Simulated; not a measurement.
# F6MnCs3, RPBE: a self-consistent calculation at fixed positions

Program: an electronic-structure code (development build), plane waves with its own PAW datasets. The cell is a known structure type with other elements put in, then strained and with its atoms displaced. It was generated, and needn't be a real material.

## Input

Lengths are in Å, energies in eV and positions fractional. Keys for the starting density, mixing and convergence are left out.

```yaml
crystal:
  lattice:
    - [-0.064306, 6.784652, 0.103181]
    - [6.915663, -0.064306, -0.130045]
    - [3.517993, 3.286928, -4.770105]
  atoms:
    - { symbol: F, position: [0.992824, 0.284038, 0.992753] }
    - { symbol: F, position: [0.284614, 0.008066, 0.994036] }
    - { symbol: F, position: [0.014524, 0.765095, 0.968512] }
    - { symbol: F, position: [0.720585, 0.986351, 0.999306] }
    - { symbol: Mn, position: [0.014222, 0.013192, 0.99547] }
    - { symbol: F, position: [0.195896, 0.210162, 0.585424] }
    - { symbol: F, position: [0.794664, 0.767274, 0.41886] }
    - { symbol: Cs, position: [0.507863, 0.507901, 0.010373] }
    - { symbol: Cs, position: [0.770369, 0.263252, 0.478256] }
    - { symbol: Cs, position: [0.257023, 0.7674, 0.490023] }
kpoints:
  mp_grid: { grid: [3, 4, 4], shift: [0.0, 0.5, 0.5] }
magnetization:
  spin_polarized: false
scf:
  occupations: { method: fermi_dirac, width: 0.0261 }
  lower_state_search: "off"
hamiltonian:
  pseudopotentials: { kind: paw }
  xc: rpbe
basis:
  ecutwfc: 420
```

## Result

- Free energy: -25814.5467 eV per cell, -2581.4547 eV per atom (its zero depends on the PAW datasets)
- Energy extrapolated to zero smearing: -25814.4992 eV per cell
- Valence electrons: 84
- k-points at the start of the run: 24
- Spin: not polarised

Electrons near each atom are the smooth valence density's integral over a sphere (radii in Å: F 0.96, Mn 1.40, Cs 1.40). The spheres may overlap, only waves up to 11 Å⁻¹ are summed, and the values aren't ionic charges.

| Atom | Electrons |
|---|---|
| F 1 | 6.73 |
| F 2 | 6.74 |
| F 3 | 6.74 |
| F 4 | 6.71 |
| Mn 5 | 15.56 |
| F 6 | 6.71 |
| F 7 | 6.69 |
| Cs 8 | 6.71 |
| Cs 9 | 6.72 |
| Cs 10 | 6.73 |

Long-wave Fourier components of the smooth valence density, as its integral over the cell times exp(-iG·r), in electrons:

| h k l | d, Å | Re | Im |
|---|---|---|---|
| 0 1 1 | 5.693 | 22.3 | 0.83 |
| 1 0 0 | 5.601 | 22.0 | -0.99 |
| 0 1 0 | 5.492 | 21.8 | -0.23 |
| 1 0 1 | 5.444 | 20.4 | 1.30 |
| 1 -1 0 | 4.884 | 16.4 | -0.86 |
| 1 1 1 | 4.798 | 15.5 | -0.62 |
| 0 0 1 | 4.753 | 21.4 | 0.88 |
| 1 -1 -1 | 3.492 | 9.08 | -0.46 |
| 0 2 1 | 3.455 | 34.4 | 1.44 |
| 2 0 1 | 3.391 | 34.6 | -1.28 |
| 1 1 2 | 3.385 | 7.52 | -2.93 |
| 1 1 0 | 3.368 | 8.33 | -4.62 |
| 1 -1 1 | 3.327 | 8.92 | 1.28 |
| 1 -2 -1 | 2.991 | 1.42 | -2.01 |

This state isn't known to be the ground state.
